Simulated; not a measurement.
# NiTe, PBE +U: a self-consistent calculation at fixed positions

Program: an electronic-structure code (development build), plane waves with its own PAW datasets. The cell is a known structure type with other elements put in, at an estimated volume. It was generated, and needn't be a real material.

## Input

Lengths are in Å, energies in eV and positions fractional. Keys for the starting density, mixing and convergence are left out.

```yaml
crystal:
  lattice:
    - [0.0, 2.76464976, 2.76464976]
    - [2.76464976, 0.0, 2.76464976]
    - [2.76464976, 2.76464976, 0.0]
  atoms:
    - { symbol: Ni, position: [0.0, 0.0, 0.0], spin: 2.0 }
    - { symbol: Te, position: [0.5, 0.5, 0.5] }
kpoints:
  mp_grid: { grid: [6, 6, 6], shift: [0.0, 0.0, 0.0] }
magnetization:
  spin_polarized: true
scf:
  occupations: { method: fermi_dirac, width: 0.0125 }
  lower_state_search: "off"
hamiltonian:
  pseudopotentials: { kind: paw }
  xc: pbe
  hubbard:
    projectors: all-electron-ortho-atomic
    sites: [{ species: Ni, l: d, u_eff: 1.88 }]
basis:
  ecutwfc: 420
```

## Result

- Free energy: -12818.8243 eV per cell, -6409.4121 eV per atom (its zero depends on the PAW datasets)
- Energy extrapolated to zero smearing: -12818.8237 eV per cell
- Valence electrons: 34
- k-points at the start of the run: 16
- Spin: collinear
- Total spin moment of the cell: about 0.0 μB

Electrons near each atom are the smooth valence density's integral over a sphere (radii in Å: Ni 1.38, Te 1.40). The spheres may overlap, only waves up to 11 Å⁻¹ are summed, and the values aren't ionic charges. The spin moments are the program's own, from other spheres that don't overlap.

| Atom | Electrons | Spin moment, μB |
|---|---|---|
| Ni 1 | 17.40 | 0.04 |
| Te 2 | 14.01 | 0.00 |

Eigenvalues of the Hubbard occupation matrices (spin up; spin down):

- Ni 1 3d: 0.80 0.80 0.97 0.97 0.97; 0.78 0.78 0.97 0.97 0.97

Long-wave Fourier components of the smooth valence density, as the integral over the cell of the density times exp(-iG·r), in electrons:

| h k l | d, Å | Re | Im |
|---|---|---|---|
| 0 0 1 | 3.192 | 4.18 | 0.00 |
| 0 1 0 | 3.192 | 4.18 | 0.00 |
| 1 0 0 | 3.192 | 4.18 | 0.00 |
| 1 1 1 | 3.192 | 4.18 | 0.00 |
| 0 1 1 | 2.765 | 21.7 | 0.00 |
| 1 0 1 | 2.765 | 21.7 | 0.00 |
| 1 1 0 | 2.765 | 21.7 | 0.00 |
| 1 2 1 | 1.955 | 16.1 | 0.00 |
| 2 1 1 | 1.955 | 16.1 | 0.00 |
| 0 1 -1 | 1.955 | 16.1 | 0.00 |
| 1 0 -1 | 1.955 | 16.1 | 0.00 |
| 1 1 2 | 1.955 | 16.1 | 0.00 |
| 1 -1 0 | 1.955 | 16.1 | 0.00 |
| 0 1 2 | 1.667 | 4.29 | 0.00 |

This state isn't known to be the ground state.
